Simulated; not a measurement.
# Si2In4S8, a composed functional: a self-consistent calculation at fixed positions

Program: an electronic-structure code (development build), plane waves with its own PAW datasets. The cell is a known structure type with other elements put in, at an estimated volume, with no exact symmetry. It was generated, and needn't be a real material.

## Input

Lengths are in Å, energies in eV and positions fractional. Keys for the starting density, mixing and convergence are left out.

```yaml
crystal:
  lattice:
    - [0.01613956, 5.36108651, 5.20628263]
    - [5.3373197, 0.02896772, 5.19345447]
    - [5.36353594, 5.3744756, 0.00275147]
  atoms:
    - { symbol: Si, position: [0.994609, 0.995637, 0.999834] }
    - { symbol: Si, position: [0.245398, 0.242551, 0.265949] }
    - { symbol: In, position: [0.621609, 0.61995, 0.634491] }
    - { symbol: In, position: [0.116805, 0.636252, 0.618531] }
    - { symbol: In, position: [0.627436, 0.632811, 0.12499] }
    - { symbol: In, position: [0.625534, 0.124728, 0.618726] }
    - { symbol: S, position: [0.396597, 0.392625, 0.37967] }
    - { symbol: S, position: [0.411827, 0.877261, 0.846998] }
    - { symbol: S, position: [0.369052, 0.396274, 0.835277] }
    - { symbol: S, position: [0.868623, 0.412503, 0.871069] }
    - { symbol: S, position: [0.844912, 0.389926, 0.382486] }
    - { symbol: S, position: [0.848961, 0.871439, 0.859926] }
    - { symbol: S, position: [0.390538, 0.828075, 0.390098] }
    - { symbol: S, position: [0.851937, 0.865177, 0.417615] }
kpoints:
  mp_grid: { grid: [3, 3, 3], shift: [0.5, 0.0, 0.0] }
magnetization:
  spin_polarized: false
scf:
  occupations: { method: fermi_dirac }
  lower_state_search: "off"
hamiltonian:
  pseudopotentials: { kind: paw }
  xc: { exchange: { rpbe: 0.54, rpw86: 0.46 }, correlation: pbe }
basis:
  ecutwfc: 420
```

## Result

- Free energy: -31069.4820 eV per cell, -2219.2487 eV per atom (its zero depends on the PAW datasets)
- Energy extrapolated to zero smearing: -31069.4406 eV per cell
- Valence electrons: 108
- k-points at the start of the run: 14
- Spin: not polarised

Electrons near each atom are the smooth valence density's integral over a sphere (radii in Å: Si 1.40, In 1.40, S 1.32). The spheres may overlap, only waves up to 11 Å⁻¹ are summed, and the values aren't ionic charges.

| Atom | Electrons |
|---|---|
| Si 1 | 2.89 |
| Si 2 | 2.90 |
| In 3 | 11.59 |
| In 4 | 11.66 |
| In 5 | 11.67 |
| In 6 | 11.68 |
| S 7 | 5.47 |
| S 8 | 5.48 |
| S 9 | 5.42 |
| S 10 | 5.45 |
| S 11 | 5.46 |
| S 12 | 5.51 |
| S 13 | 5.50 |
| S 14 | 5.50 |

Long-wave Fourier components of the smooth valence density, as its integral over the cell times exp(-iG·r), in electrons:

| h k l | d, Å | Re | Im |
|---|---|---|---|
| 1 1 1 | 6.134 | -16.7 | -16.7 |
| 0 0 1 | 6.130 | -16.7 | 16.0 |
| 1 0 0 | 6.110 | -15.7 | 16.6 |
| 0 1 0 | 6.090 | -15.2 | 16.8 |
| 1 0 1 | 5.353 | 0.49 | 0.18 |
| 0 1 1 | 5.342 | -0.99 | 0.33 |
| 1 1 0 | 5.199 | -0.81 | 0.03 |
| 1 1 2 | 3.796 | 4.15 | 1.71 |
| 1 -1 0 | 3.767 | 3.87 | 0.64 |
| 2 1 1 | 3.735 | 4.05 | -0.38 |
| 1 0 -1 | 3.729 | 3.94 | 0.44 |
| 0 1 -1 | 3.724 | 3.91 | -0.78 |
| 1 2 1 | 3.722 | 4.17 | -1.90 |
| 2 1 2 | 3.228 | 11.8 | -13.0 |

This state isn't known to be the ground state.
